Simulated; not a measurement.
# Zn2Fe4O8, a composed functional: a self-consistent calculation at fixed positions

Program: an electronic-structure code (development build), plane waves with its own PAW datasets. The cell matches entry 9012441 of the Crystallography Open Database, at 0.965 times its volume per atom.

## Input

Lengths are in Å, energies in eV and positions fractional. Keys for the starting density, mixing and convergence are left out.

```yaml
crystal:
  lattice:
    - [0.0, 4.15885806, 4.15885806]
    - [4.15885806, 0.0, 4.15885806]
    - [4.15885806, 4.15885806, 0.0]
  atoms:
    - { symbol: Zn, position: [0.0, 0.0, 0.0] }
    - { symbol: Zn, position: [0.25, 0.25, 0.25] }
    - { symbol: Fe, position: [0.625, 0.625, 0.625] }
    - { symbol: Fe, position: [0.125, 0.625, 0.625] }
    - { symbol: Fe, position: [0.625, 0.625, 0.125] }
    - { symbol: Fe, position: [0.625, 0.125, 0.625] }
    - { symbol: O, position: [0.38, 0.38, 0.38] }
    - { symbol: O, position: [0.39, 0.87, 0.87] }
    - { symbol: O, position: [0.38, 0.38, 0.86] }
    - { symbol: O, position: [0.87, 0.39, 0.87] }
    - { symbol: O, position: [0.86, 0.38, 0.38] }
    - { symbol: O, position: [0.87, 0.87, 0.87] }
    - { symbol: O, position: [0.38, 0.86, 0.38] }
    - { symbol: O, position: [0.87, 0.87, 0.39] }
kpoints:
  mp_grid: { grid: [4, 4, 4], shift: [0.0, 0.0, 0.0] }
magnetization:
  spin_polarized: false
scf:
  occupations: { method: cold, width: 0.0128 }
  lower_state_search: "off"
hamiltonian:
  pseudopotentials: { kind: paw }
  xc: { exchange: r2scan, correlation: pbesol }
basis:
  ecutwfc: 500
```

## Result

- Free energy: -29177.2327 eV per cell, -2084.0880 eV per atom (its zero depends on the PAW datasets)
- Energy extrapolated to zero smearing: -29177.2329 eV per cell
- Valence electrons: 136
- k-points at the start of the run: 8
- Spin: not polarised

Electrons near each atom are the smooth valence density's integral over a sphere (radii in Å: Zn 1.40, Fe 1.40, O 0.95). The spheres may overlap, only waves up to 11 Å⁻¹ are summed, and the values aren't ionic charges.

| Atom | Electrons |
|---|---|
| Zn 1 | 12.35 |
| Zn 2 | 12.35 |
| Fe 3 | 15.93 |
| Fe 4 | 15.93 |
| Fe 5 | 15.93 |
| Fe 6 | 15.93 |
| O 7 | 5.72 |
| O 8 | 5.72 |
| O 9 | 5.72 |
| O 10 | 5.72 |
| O 11 | 5.72 |
| O 12 | 5.72 |
| O 13 | 5.72 |
| O 14 | 5.72 |

Long-wave Fourier components of the smooth valence density, as its integral over the cell times exp(-iG·r), in electrons:

| h k l | d, Å | Re | Im |
|---|---|---|---|
| 0 0 1 | 4.802 | -10.6 | 10.6 |
| 0 1 0 | 4.802 | -10.6 | 10.6 |
| 1 0 0 | 4.802 | -10.6 | 10.6 |
| 1 1 1 | 4.802 | -10.6 | -10.6 |
| 0 1 -1 | 2.941 | 16.7 | 0.00 |
| 1 0 -1 | 2.941 | 16.7 | 0.00 |
| 1 1 2 | 2.941 | 16.7 | 0.00 |
| 1 2 1 | 2.941 | 16.7 | 0.00 |
| 1 -1 0 | 2.941 | 16.7 | 0.00 |
| 2 1 1 | 2.941 | 16.7 | 0.00 |
| 0 1 2 | 2.508 | 21.6 | 21.6 |
| 0 2 1 | 2.508 | 21.6 | 21.6 |
| 1 0 2 | 2.508 | 21.6 | 21.6 |
| 1 1 -1 | 2.508 | 21.6 | -21.6 |

This state isn't known to be the ground state.
